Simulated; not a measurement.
# TaSe2Pb, r2SCAN: a self-consistent calculation at fixed positions

Program: an electronic-structure code (development build), plane waves with its own PAW datasets. The cell is strained, with displaced atoms. It was generated, and needn't be a real material.

## Input

Lengths are in Å, energies in eV and positions fractional. Keys for the starting density, mixing and convergence are left out.

```yaml
crystal:
  lattice:
    - [3.40762, -0.041752, -0.020266]
    - [-1.739968, 3.113637, 0.07685]
    - [-0.055085, 0.209391, 9.25304]
  atoms:
    - { symbol: Ta, position: [0.349771, 0.754844, 0.482643] }
    - { symbol: Se, position: [0.876983, 0.882502, 0.309459] }
    - { symbol: Se, position: [0.013672, 0.999004, 0.703408] }
    - { symbol: Pb, position: [0.960599, 0.91796, 0.993947] }
kpoints:
  mp_grid: { grid: [6, 6, 2], shift: [0.5, 0.0, 0.0] }
magnetization:
  spin_polarized: false
scf:
  occupations: { method: fermi_dirac }
  lower_state_search: "off"
hamiltonian:
  pseudopotentials: { kind: paw }
  xc: r2scan
basis:
  ecutwfc: 500
```

## Result

- Free energy: -32822.0780 eV per cell, -8205.5195 eV per atom (its zero depends on the PAW datasets)
- Energy extrapolated to zero smearing: -32822.0490 eV per cell
- Valence electrons: 59
- k-points at the start of the run: 36
- Spin: not polarised

Electrons near each atom are the smooth valence density's integral over a sphere (radii in Å: Ta 1.40, Se 1.40, Pb 1.40). The spheres may overlap, only waves up to 11 Å⁻¹ are summed, and the values aren't ionic charges.

| Atom | Electrons |
|---|---|
| Ta 1 | 11.17 |
| Se 2 | 15.44 |
| Se 3 | 15.06 |
| Pb 4 | 11.99 |

Long-wave Fourier components of the smooth valence density, as the integral over the cell of the density times exp(-iG·r), in electrons:

| h k l | d, Å | Re | Im |
|---|---|---|---|
| 0 0 1 | 9.246 | -8.94 | -0.37 |
| 0 0 2 | 4.623 | -1.45 | 4.49 |
| 0 1 0 | 3.090 | 26.2 | 18.1 |
| 0 0 3 | 3.082 | 20.0 | -3.63 |
| 1 -1 0 | 3.014 | 23.6 | 1.03 |
| 0 1 1 | 2.970 | 7.47 | -2.39 |
| 1 0 0 | 2.954 | 21.8 | 3.29 |
| 0 1 -1 | 2.893 | -7.11 | -8.32 |
| 1 -1 -1 | 2.892 | 3.33 | -6.20 |
| 1 -1 1 | 2.839 | 6.64 | -4.03 |
| 1 0 1 | 2.823 | 11.6 | 7.72 |
| 1 0 -1 | 2.805 | -2.53 | 0.43 |
| 0 1 2 | 2.623 | -13.9 | 3.57 |
| 1 -1 -2 | 2.562 | -12.2 | 0.92 |

This state isn't known to be the ground state.
